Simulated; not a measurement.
# Hf2C2, revPBE: a self-consistent calculation at fixed positions

Program: an electronic-structure code (development build), plane waves with its own PAW datasets. The cell is strained, with displaced atoms. It was generated, and needn't be a real material.

## Input

Lengths are in Å, energies in eV and positions fractional. Keys for the starting density, mixing and convergence are left out.

```yaml
crystal:
  lattice:
    - [-2.298111, 4.54763, 2.238586]
    - [2.312231, -0.016047, 2.284801]
    - [2.262272, 2.238939, 0.033912]
  atoms:
    - { symbol: Hf, position: [0.004046, 0.983665, 0.992891] }
    - { symbol: Hf, position: [0.555285, 0.559996, 0.944704] }
    - { symbol: C, position: [0.257561, 0.698665, 0.594954] }
    - { symbol: C, position: [0.803278, 0.245567, 0.440213] }
kpoints:
  mp_grid: { grid: [4, 7, 7], shift: [0.5, 0.0, 0.5] }
magnetization:
  spin_polarized: false
scf:
  occupations: { method: fermi_dirac }
  lower_state_search: "off"
hamiltonian:
  pseudopotentials: { kind: paw }
  xc: revpbe
basis:
  ecutwfc: 420
```

## Result

- Free energy: -31965.6410 eV per cell, -7991.4102 eV per atom (its zero depends on the PAW datasets)
- Energy extrapolated to zero smearing: -31965.6333 eV per cell
- Valence electrons: 60
- k-points at the start of the run: 98
- Spin: not polarised

Electrons near each atom are the smooth valence density's integral over a sphere (radii in Å: Hf 1.40, C 1.06). The spheres may overlap, only waves up to 11 Å⁻¹ are summed, and the values aren't ionic charges.

| Atom | Electrons |
|---|---|
| Hf 1 | 24.78 |
| Hf 2 | 24.47 |
| C 3 | 3.88 |
| C 4 | 4.25 |

Long-wave Fourier components of the smooth valence density, as its integral over the cell times exp(-iG·r), in electrons:

| h k l | d, Å | Re | Im |
|---|---|---|---|
| 1 0 0 | 5.232 | 2.32 | 6.86 |
| 0 1 1 | 2.754 | -1.68 | 2.86 |
| 0 1 0 | 2.744 | 0.46 | 7.56 |
| 1 0 1 | 2.704 | 1.45 | -0.18 |
| 1 -1 0 | 2.651 | 27.8 | -0.02 |
| 1 1 1 | 2.627 | 26.4 | -3.39 |
| 2 0 0 | 2.616 | 24.2 | -9.40 |
| 0 0 1 | 2.575 | 26.7 | 6.41 |
| 1 -1 -1 | 2.283 | 30.0 | -7.58 |
| 2 0 1 | 2.260 | 29.7 | -6.34 |
| 1 1 0 | 2.256 | 27.3 | -8.11 |
| 2 -1 0 | 2.109 | 0.11 | 2.21 |
| 2 1 1 | 2.080 | 3.29 | 9.50 |
| 1 0 -1 | 2.050 | 1.28 | 7.19 |

This state isn't known to be the ground state.
